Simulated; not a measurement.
# Tl2Sn2, r2SCAN: a self-consistent calculation at fixed positions

Program: an electronic-structure code (development build), plane waves with its own PAW datasets. The cell is disordered. It was generated, and needn't be a real material.

## Input

Lengths are in Å, energies in eV and positions fractional. Keys for the starting density, mixing and convergence are left out.

```yaml
crystal:
  lattice:
    - [4.160368, -1.564937, 0.539461]
    - [1.093971, 5.661889, -1.059399]
    - [-0.757763, -0.555876, 4.801457]
  atoms:
    - { symbol: Tl, position: [0.979959, 0.494383, 0.287815] }
    - { symbol: Sn, position: [0.867007, 0.032218, 0.683823] }
    - { symbol: Sn, position: [0.454972, 0.417771, 0.705255] }
    - { symbol: Tl, position: [0.337282, 0.935584, 0.088823] }
kpoints:
  mp_grid: { grid: [4, 4, 4], shift: [0.5, 0.5, 0.0] }
magnetization:
  spin_polarized: false
scf:
  occupations: { method: cold, width: 0.1859 }
  lower_state_search: "off"
hamiltonian:
  pseudopotentials: { kind: paw }
  xc: r2scan
basis:
  ecutwfc: 500
```

## Result

- Free energy: -34993.8891 eV per cell, -8748.4723 eV per atom (its zero depends on the PAW datasets)
- Energy extrapolated to zero smearing: -34993.8884 eV per cell
- Valence electrons: 54
- k-points at the start of the run: 32
- Spin: not polarised

Electrons near each atom are the smooth valence density's integral over a sphere (radii in Å: Tl 1.40, Sn 1.40). The spheres may overlap, only waves up to 11 Å⁻¹ are summed, and the values aren't ionic charges.

| Atom | Electrons |
|---|---|
| Tl 1 | 11.27 |
| Sn 2 | 12.13 |
| Sn 3 | 12.14 |
| Tl 4 | 11.27 |

Long-wave Fourier components of the smooth valence density, as its integral over the cell times exp(-iG·r), in electrons:

| h k l | d, Å | Re | Im |
|---|---|---|---|
| 0 1 0 | 5.460 | 0.43 | -4.28 |
| 0 0 1 | 4.637 | -1.41 | 5.68 |
| 1 0 0 | 4.394 | 1.38 | -1.98 |
| 0 1 -1 | 4.269 | -0.66 | 0.32 |
| 1 -1 0 | 3.796 | -1.12 | 0.38 |
| 1 0 -1 | 3.269 | 0.93 | 0.27 |
| 1 -1 1 | 3.237 | -15.4 | 16.6 |
| 1 1 0 | 3.142 | 4.49 | 2.70 |
| 1 0 1 | 3.116 | -10.7 | -14.8 |
| 0 1 1 | 3.082 | 12.7 | 8.20 |
| 1 1 -1 | 2.913 | 10.9 | -26.9 |
| 0 2 -1 | 2.770 | -1.01 | 1.56 |
| 0 2 0 | 2.730 | 21.1 | 8.39 |
| 1 -1 -1 | 2.708 | 0.29 | -23.9 |

This state isn't known to be the ground state.
